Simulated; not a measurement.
# B4Gd2, r2SCAN: a self-consistent calculation at fixed positions

Program: an electronic-structure code (development build), plane waves with its own PAW datasets. The cell is disordered. It was generated, and needn't be a real material.

## Input

Lengths are in Å, energies in eV and positions fractional. Keys for the starting density, mixing and convergence are left out.

```yaml
crystal:
  lattice:
    - [3.867531, -0.186954, -0.809481]
    - [0.5329, 4.854101, -0.034622]
    - [-0.844193, -0.436036, 4.79284]
  atoms:
    - { symbol: B, position: [0.612899, 0.027172, 0.969161] }
    - { symbol: B, position: [0.439376, 0.2058, 0.24969] }
    - { symbol: B, position: [0.776857, 0.830654, 0.587216] }
    - { symbol: B, position: [0.531232, 0.66164, 0.813311] }
    - { symbol: Gd, position: [0.091437, 0.269846, 0.597346] }
    - { symbol: Gd, position: [0.179871, 0.728853, 0.166681] }
kpoints:
  mp_grid: { grid: [5, 4, 4], shift: [0.5, 0.0, 0.0] }
magnetization:
  spin_polarized: false
scf:
  occupations: { method: gaussian, width: 0.2254 }
  lower_state_search: standard
hamiltonian:
  pseudopotentials: { kind: paw }
  xc: r2scan
basis:
  ecutwfc: 500
```

## Result

- Free energy: -19299.6162 eV per cell, -3216.6027 eV per atom (its zero depends on the PAW datasets)
- Energy extrapolated to zero smearing: -19299.5430 eV per cell
- Valence electrons: 48
- k-points at the start of the run: 42
- Spin: not polarised

Electrons near each atom are the smooth valence density's integral over a sphere (radii in Å: B 1.15, Gd 1.40). The spheres may overlap, only waves up to 11 Å⁻¹ are summed, and the values aren't ionic charges.

| Atom | Electrons |
|---|---|
| B 1 | 2.74 |
| B 2 | 2.67 |
| B 3 | 2.52 |
| B 4 | 2.74 |
| Gd 5 | 16.03 |
| Gd 6 | 16.06 |

Long-wave Fourier components of the smooth valence density, as its integral over the cell times exp(-iG·r), in electrons:

| h k l | d, Å | Re | Im |
|---|---|---|---|
| 0 1 0 | 4.850 | -0.92 | 1.30 |
| 0 0 1 | 4.526 | -3.26 | -2.68 |
| 1 0 0 | 3.681 | 10.9 | -15.2 |
| 1 0 -1 | 3.553 | -0.22 | -1.62 |
| 0 1 -1 | 3.486 | -12.2 | 14.6 |
| 0 1 1 | 3.156 | 13.4 | 13.5 |
| 1 1 -1 | 3.010 | -0.97 | 20.1 |
| 1 1 0 | 2.962 | -0.05 | -0.66 |
| 1 -1 0 | 2.903 | -4.00 | 6.81 |
| 1 -1 -1 | 2.741 | 0.09 | -19.4 |
| 1 0 1 | 2.454 | -10.3 | 0.82 |
| 0 2 0 | 2.425 | -17.3 | -0.97 |
| 1 0 -2 | 2.342 | 11.5 | 13.8 |
| 0 0 2 | 2.263 | -1.34 | -14.0 |

This state isn't known to be the ground state.
